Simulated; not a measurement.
# BiLa, a composed functional: a self-consistent calculation at fixed positions

Program: an electronic-structure code (development build), plane waves with its own PAW datasets. The cell is a known structure type with other elements put in, at an estimated volume. It was generated, and needn't be a real material.

## Input

Lengths are in Å, energies in eV and positions fractional. Keys for the starting density, mixing and convergence are left out.

```yaml
crystal:
  lattice:
    - [0.0, 3.29344, 3.29344]
    - [3.29344, 0.0, 3.29344]
    - [3.29344, 3.29344, 0.0]
  atoms:
    - { symbol: Bi, position: [0.5, 0.5, 0.5] }
    - { symbol: La, position: [0.0, 0.0, 0.0] }
kpoints:
  mp_grid: { grid: [5, 5, 5], shift: [0.0, 0.0, 0.0] }
magnetization:
  spin_polarized: false
scf:
  occupations: { method: gaussian, width: 0.0778 }
  lower_state_search: "off"
hamiltonian:
  pseudopotentials: { kind: paw }
  xc: { exchange: pbe, correlation: pbe }
basis:
  ecutwfc: 420
```

## Result

- Free energy: -18648.7464 eV per cell, -9324.3732 eV per atom (its zero depends on the PAW datasets)
- Energy extrapolated to zero smearing: -18648.7451 eV per cell
- Valence electrons: 26
- k-points at the start of the run: 10
- Spin: not polarised

Electrons near each atom are the smooth valence density's integral over a sphere (radii in Å: Bi 1.40, La 1.40). The spheres may overlap, only waves up to 11 Å⁻¹ are summed, and the values aren't ionic charges.

| Atom | Electrons |
|---|---|
| Bi 1 | 13.06 |
| La 2 | 8.17 |

Long-wave Fourier components of the smooth valence density, as its integral over the cell times exp(-iG·r), in electrons:

| h k l | d, Å | Re | Im |
|---|---|---|---|
| 0 0 1 | 3.803 | -4.35 | 0.00 |
| 0 1 0 | 3.803 | -4.35 | 0.00 |
| 1 0 0 | 3.803 | -4.35 | 0.00 |
| 1 1 1 | 3.803 | -4.35 | 0.00 |
| 0 1 1 | 3.293 | 13.3 | 0.00 |
| 1 0 1 | 3.293 | 13.3 | 0.00 |
| 1 1 0 | 3.293 | 13.3 | 0.00 |
| 0 1 -1 | 2.329 | 7.95 | 0.00 |
| 1 0 -1 | 2.329 | 7.95 | 0.00 |
| 1 1 2 | 2.329 | 7.95 | 0.00 |
| 1 2 1 | 2.329 | 7.95 | 0.00 |
| 1 -1 0 | 2.329 | 7.95 | 0.00 |
| 2 1 1 | 2.329 | 7.95 | 0.00 |
| 0 1 2 | 1.986 | -2.79 | 0.00 |

This state isn't known to be the ground state.
